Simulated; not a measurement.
# Pd8As4, r2SCAN with spin-orbit coupling: a self-consistent calculation at fixed positions

Program: an electronic-structure code (development build), plane waves with its own PAW datasets. The cell is strained, with displaced atoms. It was generated, and needn't be a real material.

## Input

Lengths are in Å, energies in eV and positions fractional. Keys for the starting density, mixing and convergence are left out.

```yaml
crystal:
  lattice:
    - [3.316198, 0.003527, -0.015263]
    - [1.648945, -8.541625, -0.052976]
    - [0.030931, -0.035405, -6.622095]
  atoms:
    - { symbol: Pd, position: [0.919216, 0.077854, 0.982258] }
    - { symbol: Pd, position: [0.002392, 0.958745, 0.527851] }
    - { symbol: Pd, position: [0.244011, 0.630626, 0.890518] }
    - { symbol: Pd, position: [0.803041, 0.345031, 0.403055] }
    - { symbol: Pd, position: [0.350694, 0.350909, 0.005282] }
    - { symbol: Pd, position: [0.664775, 0.65891, 0.531103] }
    - { symbol: Pd, position: [0.626376, 0.856891, 0.189689] }
    - { symbol: Pd, position: [0.415569, 0.188265, 0.667207] }
    - { symbol: As, position: [0.558364, 0.88915, 0.813077] }
    - { symbol: As, position: [0.522814, 0.102085, 0.302161] }
    - { symbol: As, position: [0.232879, 0.616798, 0.286412] }
    - { symbol: As, position: [0.73528, 0.418229, 0.765378] }
kpoints:
  mp_grid: { grid: [6, 2, 3], shift: [0.0, 0.0, 0.0] }
magnetization:
  noncollinear: true
  spin_orbit: true
scf:
  occupations: { method: fermi_dirac, width: 0.0196 }
hamiltonian:
  pseudopotentials: { kind: paw_fr }
  xc: r2scan
basis:
  ecutwfc: 500
```

## Result

- Free energy: -75276.1077 eV per cell, -6273.0090 eV per atom (its zero depends on the PAW datasets)
- Energy extrapolated to zero smearing: -75276.1051 eV per cell
- Valence electrons: 204
- k-points at the start of the run: 20
- Spin: spinor wavefunctions, with every site's spin moment under 0.01 μB

Electrons near each atom are the smooth valence density's integral over a sphere (radii in Å: Pd 1.40, As 1.40). The spheres may overlap, only waves up to 11 Å⁻¹ are summed, and the values aren't ionic charges.

| Atom | Electrons |
|---|---|
| Pd 1 | 17.46 |
| Pd 2 | 17.51 |
| Pd 3 | 17.46 |
| Pd 4 | 17.33 |
| Pd 5 | 17.64 |
| Pd 6 | 17.60 |
| Pd 7 | 17.57 |
| Pd 8 | 17.55 |
| As 9 | 14.27 |
| As 10 | 14.57 |
| As 11 | 14.29 |
| As 12 | 14.66 |

Long-wave Fourier components of the smooth valence density, as the integral over the cell of the density times exp(-iG·r), in electrons:

| h k l | d, Å | Re | Im |
|---|---|---|---|
| 0 1 0 | 8.543 | 7.36 | -3.98 |
| 0 0 1 | 6.622 | -3.31 | 7.28 |
| 0 1 1 | 5.261 | 5.28 | -7.64 |
| 0 1 -1 | 5.207 | -7.03 | 2.90 |
| 0 2 0 | 4.271 | 3.52 | -2.57 |
| 0 2 1 | 3.607 | 2.16 | 9.30 |
| 0 2 -1 | 3.572 | 6.64 | 5.17 |
| 0 0 2 | 3.311 | 3.61 | 18.4 |
| 1 0 0 | 3.257 | -25.4 | 13.7 |
| 1 1 0 | 3.254 | 4.04 | 13.1 |
| 0 1 2 | 3.098 | 0.05 | -23.4 |
| 0 1 -2 | 3.076 | -0.05 | 9.70 |
| 1 1 1 | 2.933 | 10.5 | 26.5 |
| 1 0 1 | 2.931 | -1.91 | -22.9 |

This state isn't known to be the ground state.
